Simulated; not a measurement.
# LaNi, a composed functional: a self-consistent calculation at fixed positions

Program: an electronic-structure code (development build), plane waves with its own PAW datasets. The cell is a known structure type with other elements put in, at an estimated volume. It was generated, and needn't be a real material.

## Input

Lengths are in Å, energies in eV and positions fractional. Keys for the starting density, mixing and convergence are left out.

```yaml
crystal:
  lattice:
    - [3.66866123, 0.0, 0.0]
    - [0.0, 3.66866123, 0.0]
    - [0.0, 0.0, 3.66866123]
  atoms:
    - { symbol: La, position: [0.0, 0.0, 0.0] }
    - { symbol: Ni, position: [0.5, 0.5, 0.5], spin: 2.0 }
kpoints:
  mp_grid: { grid: [5, 5, 5], shift: [0, 0, 0] }
magnetization:
  spin_polarized: true
scf:
  occupations: { method: fermi_dirac }
hamiltonian:
  pseudopotentials: { kind: paw }
  xc:
    exchange: pbe
    correlation: pbe
    exx: [{ coeff: 0.156, omega: 0.425 }, { coeff: 0.044 }]
basis:
  ecutwfc: 420
```

## Result

- Free energy: -12091.4036 eV per cell, -6045.7018 eV per atom (its zero depends on the PAW datasets)
- Energy extrapolated to zero smearing: -12091.3692 eV per cell
- Valence electrons: 29
- k-points at the start of the run: 10
- Spin: collinear, with every site's spin moment under 0.01 μB

Electrons near each atom are the smooth valence density's integral over a sphere (radii in Å: La 1.40, Ni 1.38). The spheres may overlap, only waves up to 11 Å⁻¹ are summed, and the values aren't ionic charges.

| Atom | Electrons |
|---|---|
| La 1 | 8.15 |
| Ni 2 | 17.42 |

Long-wave Fourier components of the smooth valence density, as the integral over the cell of the density times exp(-iG·r), in electrons:

| h k l | d, Å | Re | Im |
|---|---|---|---|
| 0 0 1 | 3.669 | -9.59 | 0.00 |
| 0 1 0 | 3.669 | -9.59 | 0.00 |
| 1 0 0 | 3.669 | -9.59 | 0.00 |
| 0 1 1 | 2.594 | 15.6 | 0.00 |
| 0 1 -1 | 2.594 | 15.6 | 0.00 |
| 1 0 1 | 2.594 | 15.6 | 0.00 |
| 1 0 -1 | 2.594 | 15.6 | 0.00 |
| 1 1 0 | 2.594 | 15.6 | 0.00 |
| 1 -1 0 | 2.594 | 15.6 | 0.00 |
| 1 1 1 | 2.118 | -9.13 | 0.00 |
| 1 1 -1 | 2.118 | -9.13 | 0.00 |
| 1 -1 1 | 2.118 | -9.13 | 0.00 |
| 1 -1 -1 | 2.118 | -9.13 | 0.00 |
| 0 0 2 | 1.834 | 10.7 | 0.00 |

This state isn't known to be the ground state.
